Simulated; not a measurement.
# CdNa2S4, a composed functional: a self-consistent calculation at fixed positions

Program: an electronic-structure code (development build), plane waves with its own PAW datasets. The cell is a crystal's, with a point defect. It was generated, and needn't be a real material.

## Input

Lengths are in Å, energies in eV and positions fractional. Keys for the starting density, mixing and convergence are left out.

```yaml
crystal:
  lattice:
    - [4.612763, 4.677752, 5.4e-05]
    - [4.609042, -4.674086, 0.001878]
    - [4.616983, 0.002741, -4.64197]
  atoms:
    - { symbol: Cd, position: [0.95899, 0.968805, 0.486881] }
    - { symbol: Na, position: [0.854314, 0.13422, 0.014365] }
    - { symbol: Na, position: [0.526132, 0.505055, 0.462953] }
    - { symbol: S, position: [0.62422, 0.87851, 0.951081] }
    - { symbol: S, position: [0.144006, 0.340481, 0.992684] }
    - { symbol: S, position: [0.356966, 0.11291, 0.520232] }
    - { symbol: S, position: [0.896856, 0.681398, 0.445202] }
kpoints:
  mp_grid: { grid: [4, 4, 4], shift: [0.5, 0.0, 0.0] }
magnetization:
  spin_polarized: false
scf:
  occupations: { method: fermi_dirac }
  lower_state_search: "off"
hamiltonian:
  pseudopotentials: { kind: paw }
  xc:
    exchange: { pbe: { weight: 1.0, kappa: 0.465, mu: 0.2472 } }
    correlation: { pbe: { weight: 1.0, beta: 0.0561 } }
basis:
  ecutwfc: 420
```

## Result

- Free energy: -14852.2833 eV per cell, -2121.7548 eV per atom (its zero depends on the PAW datasets)
- Energy extrapolated to zero smearing: -14852.0718 eV per cell
- Valence electrons: 62
- k-points at the start of the run: 32
- Spin: not polarised

Electrons near each atom are the smooth valence density's integral over a sphere (radii in Å: Cd 1.40, Na 1.40, S 1.32). The spheres may overlap, only waves up to 11 Å⁻¹ are summed, and the values aren't ionic charges.

| Atom | Electrons |
|---|---|
| Cd 1 | 19.06 |
| Na 2 | 8.55 |
| Na 3 | 8.41 |
| S 4 | 5.07 |
| S 5 | 5.13 |
| S 6 | 4.92 |
| S 7 | 5.33 |

Long-wave Fourier components of the smooth valence density, as its integral over the cell times exp(-iG·r), in electrons:

| h k l | d, Å | Re | Im |
|---|---|---|---|
| 1 0 1 | 5.365 | -3.35 | -1.54 |
| 0 1 1 | 5.361 | -4.10 | -9.31 |
| 1 0 0 | 5.360 | 14.1 | 10.7 |
| 0 1 0 | 5.359 | 16.7 | -1.76 |
| 1 -1 0 | 4.676 | 25.2 | 7.43 |
| 0 0 1 | 4.643 | -16.1 | -3.21 |
| 1 1 1 | 4.611 | -14.0 | -11.1 |
| 1 -1 1 | 3.295 | -23.0 | 15.4 |
| 1 -1 -1 | 3.294 | -20.7 | 21.0 |
| 2 0 1 | 3.284 | -18.8 | -12.2 |
| 0 2 1 | 3.282 | -21.9 | -3.13 |
| 1 1 2 | 3.273 | 13.7 | 6.67 |
| 1 1 0 | 3.270 | 14.9 | 6.03 |
| 2 -1 1 | 2.815 | -10.1 | -4.02 |

This state isn't known to be the ground state.
